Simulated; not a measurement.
# Ni10Yb2, a composed functional: a self-consistent calculation at fixed positions

Program: an electronic-structure code (development build), plane waves with its own PAW datasets. The cell is a slab in vacuum. It was generated, and needn't be a real material.

## Input

Lengths are in Å, energies in eV and positions fractional. Keys for the starting density, mixing and convergence are left out.

```yaml
crystal:
  lattice:
    - [4.704066, 0.0, 0.0]
    - [-2.013645, -4.168357, 0.0]
    - [0.0, 0.0, 23.14371553]
  atoms:
    - { symbol: Ni, position: [0.016918, 0.486215, 0.36727033] }
    - { symbol: Ni, position: [0.99516, 0.487777, 0.54402103] }
    - { symbol: Ni, position: [0.495725, 0.496352, 0.36830984] }
    - { symbol: Ni, position: [0.486264, 0.48302, 0.54632656] }
    - { symbol: Ni, position: [0.492044, 0.985997, 0.37226564] }
    - { symbol: Ni, position: [0.478268, 0.980961, 0.54789998] }
    - { symbol: Yb, position: [0.005549, 0.995894, 0.45712284] }
    - { symbol: Yb, position: [0.991148, 0.990147, 0.63272967] }
    - { symbol: Ni, position: [0.640275, 0.310639, 0.45589079] }
    - { symbol: Ni, position: [0.653641, 0.31142, 0.63128407] }
    - { symbol: Ni, position: [0.332359, 0.670644, 0.45522179] }
    - { symbol: Ni, position: [0.339294, 0.649765, 0.63182526] }
kpoints:
  mp_grid: { grid: [4, 4, 1], shift: [0.0, 0.5, 0.0] }
magnetization:
  spin_polarized: false
scf:
  occupations: { method: cold, width: 0.0536 }
  lower_state_search: "off"
hamiltonian:
  pseudopotentials: { kind: paw }
  xc: { exchange: r2scan, correlation: pbe }
efield:
  axis: 3
  dipole_correction: true
basis:
  ecutwfc: 500
```

## Result

- Free energy: -86048.6248 eV per cell, -7170.7187 eV per atom (its zero depends on the PAW datasets)
- Energy extrapolated to zero smearing: -86048.6360 eV per cell
- Valence electrons: 228
- k-points at the start of the run: 8
- Spin: not polarised

Electrons near each atom are the smooth valence density's integral over a sphere (radii in Å: Ni 1.38, Yb 1.40). The spheres may overlap, only waves up to 11 Å⁻¹ are summed, and the values aren't ionic charges.

| Atom | Electrons |
|---|---|
| Ni 1 | 17.61 |
| Ni 2 | 17.86 |
| Ni 3 | 17.76 |
| Ni 4 | 18.03 |
| Ni 5 | 17.72 |
| Ni 6 | 17.95 |
| Yb 7 | 22.18 |
| Yb 8 | 22.15 |
| Ni 9 | 17.88 |
| Ni 10 | 17.68 |
| Ni 11 | 17.93 |
| Ni 12 | 17.68 |

Long-wave Fourier components of the smooth valence density, as its integral over the cell times exp(-iG·r), in electrons:

| h k l | d, Å | Re | Im |
|---|---|---|---|
| 0 0 1 | 23.144 | -186 | 3.77 |
| 0 0 2 | 11.572 | 85.2 | -3.88 |
| 0 0 3 | 7.715 | 13.3 | -0.14 |
| 0 0 4 | 5.786 | -58.1 | 5.40 |
| 0 0 5 | 4.629 | 39.2 | -8.31 |
| 1 0 0 | 4.236 | -26.9 | -7.33 |
| 0 1 0 | 4.168 | -20.5 | -2.24 |
| 1 0 1 | 4.167 | 19.9 | 13.9 |
| 1 0 -1 | 4.167 | 24.6 | -1.22 |
| 0 1 1 | 4.102 | 16.6 | 11.0 |
| 0 1 -1 | 4.102 | 15.8 | -7.24 |
| 1 0 2 | 3.978 | -7.58 | -11.7 |
| 1 0 -2 | 3.978 | -13.6 | 3.82 |
| 1 -1 0 | 3.952 | -21.8 | 3.41 |

This state isn't known to be the ground state.
